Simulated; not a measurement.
# HfP, PBE: a self-consistent calculation at fixed positions

Program: an electronic-structure code (development build), plane waves with its own PAW datasets. The cell is a known structure type with other elements put in, then strained and with its atoms displaced. It was generated, and needn't be a real material.

## Input

Lengths are in Å, energies in eV and positions fractional. Keys for the starting density, mixing and convergence are left out.

```yaml
crystal:
  lattice:
    - [8.5e-05, 2.700859, 2.701714]
    - [2.698973, 0.001562, 2.700237]
    - [2.701225, 2.701634, -0.00069]
  atoms:
    - { symbol: Hf, position: [0.975814, 0.997241, 0.026034] }
    - { symbol: P, position: [0.469506, 0.513692, 0.479562] }
kpoints:
  mp_grid: { grid: [6, 6, 6], shift: [0.0, 0.0, 0.0] }
magnetization:
  spin_polarized: false
scf:
  occupations: { method: fermi_dirac }
  lower_state_search: "off"
hamiltonian:
  pseudopotentials: { kind: paw }
  xc: pbe
basis:
  ecutwfc: 420
```

## Result

- Free energy: -16479.2997 eV per cell, -8239.6499 eV per atom (its zero depends on the PAW datasets)
- Energy extrapolated to zero smearing: -16479.2775 eV per cell
- Valence electrons: 31
- k-points at the start of the run: 112
- Spin: not polarised

Electrons near each atom are the smooth valence density's integral over a sphere (radii in Å: Hf 1.40, P 1.39). The spheres may overlap, only waves up to 11 Å⁻¹ are summed, and the values aren't ionic charges.

| Atom | Electrons |
|---|---|
| Hf 1 | 23.90 |
| P 2 | 4.80 |

Long-wave Fourier components of the smooth valence density, as the integral over the cell of the density times exp(-iG·r), in electrons:

| h k l | d, Å | Re | Im |
|---|---|---|---|
| 0 0 1 | 3.120 | 15.6 | -3.19 |
| 1 1 1 | 3.119 | 15.8 | -0.39 |
| 1 0 0 | 3.119 | 15.6 | 2.31 |
| 0 1 0 | 3.116 | 15.8 | 0.49 |
| 1 1 0 | 2.701 | 17.2 | 2.86 |
| 1 0 1 | 2.700 | 17.4 | 0.24 |
| 0 1 1 | 2.700 | 17.3 | -2.29 |
| 1 0 -1 | 1.910 | 11.1 | 3.56 |
| 1 1 2 | 1.910 | 11.5 | -1.71 |
| 2 1 1 | 1.910 | 11.5 | 1.89 |
| 0 1 -1 | 1.909 | 11.5 | 2.00 |
| 1 2 1 | 1.909 | 11.7 | 0.30 |
| 1 -1 0 | 1.909 | 11.5 | 1.60 |
| 2 1 0 | 1.629 | 8.80 | 2.91 |

This state isn't known to be the ground state.
